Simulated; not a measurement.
# La6CdPd, LDA with spin-orbit coupling: a self-consistent calculation at fixed positions

Program: an electronic-structure code (development build), plane waves with its own PAW datasets. The cell is a known structure type with other elements put in, at an estimated volume. It was generated, and needn't be a real material.

## Input

Lengths are in Å, energies in eV and positions fractional. Keys for the starting density, mixing and convergence are left out.

```yaml
crystal:
  lattice:
    - [6.814327, 0.0, 0.0]
    - [-3.407164, 5.901382, 0.0]
    - [-3.407164, 1.967127, 6.434268]
  atoms:
    - { symbol: La, position: [0.25, 0.083, 0.751] }
    - { symbol: La, position: [0.917, 0.416, 0.751] }
    - { symbol: La, position: [0.584, 0.75, 0.751] }
    - { symbol: La, position: [0.75, 0.917, 0.249] }
    - { symbol: La, position: [0.083, 0.584, 0.249] }
    - { symbol: La, position: [0.416, 0.25, 0.249] }
    - { symbol: Cd, position: [0.5, 0.5, 0.5] }
    - { symbol: Pd, position: [0.0, 0.0, 0.0] }
kpoints:
  mp_grid: { grid: [3, 3, 3], shift: [0.0, 0.0, 0.0] }
magnetization:
  noncollinear: true
  spin_orbit: true
scf:
  occupations: { method: fermi_dirac }
hamiltonian:
  pseudopotentials: { kind: paw_fr }
  xc: lda
basis:
  ecutwfc: 420
```

## Result

- Free energy: -51453.1149 eV per cell, -6431.6394 eV per atom (its zero depends on the PAW datasets)
- Energy extrapolated to zero smearing: -51452.9049 eV per cell
- Valence electrons: 104
- k-points at the start of the run: 6
- Spin: spinor wavefunctions, with every site's spin moment under 0.01 μB

Electrons near each atom are the smooth valence density's integral over a sphere (radii in Å: La 1.40, Cd 1.40, Pd 1.40). The spheres may overlap, only waves up to 11 Å⁻¹ are summed, and the values aren't ionic charges.

| Atom | Electrons |
|---|---|
| La 1 | 8.30 |
| La 2 | 8.30 |
| La 3 | 8.30 |
| La 4 | 8.30 |
| La 5 | 8.30 |
| La 6 | 8.30 |
| Cd 7 | 19.39 |
| Pd 8 | 17.66 |

Long-wave Fourier components of the smooth valence density, as its integral over the cell times exp(-iG·r), in electrons:

| h k l | d, Å | Re | Im |
|---|---|---|---|
| 0 0 1 | 6.434 | -1.60 | 0.00 |
| 0 1 0 | 5.644 | -1.82 | 0.00 |
| 1 0 0 | 5.644 | -1.82 | 0.00 |
| 1 -1 -1 | 5.644 | -1.82 | 0.00 |
| 0 1 1 | 5.035 | 32.6 | 0.00 |
| 1 -1 0 | 5.035 | 32.6 | 0.00 |
| 1 0 -1 | 5.035 | 32.6 | 0.00 |
| 0 1 -1 | 3.736 | 28.7 | 0.00 |
| 1 0 1 | 3.736 | 28.7 | 0.00 |
| 1 -1 -2 | 3.736 | 28.7 | 0.00 |
| 1 -2 -1 | 3.407 | 12.9 | 0.00 |
| 2 -1 -1 | 3.407 | 12.9 | 0.00 |
| 1 1 0 | 3.407 | 12.9 | 0.00 |
| 0 1 2 | 3.231 | -1.81 | 0.00 |

This state isn't known to be the ground state.
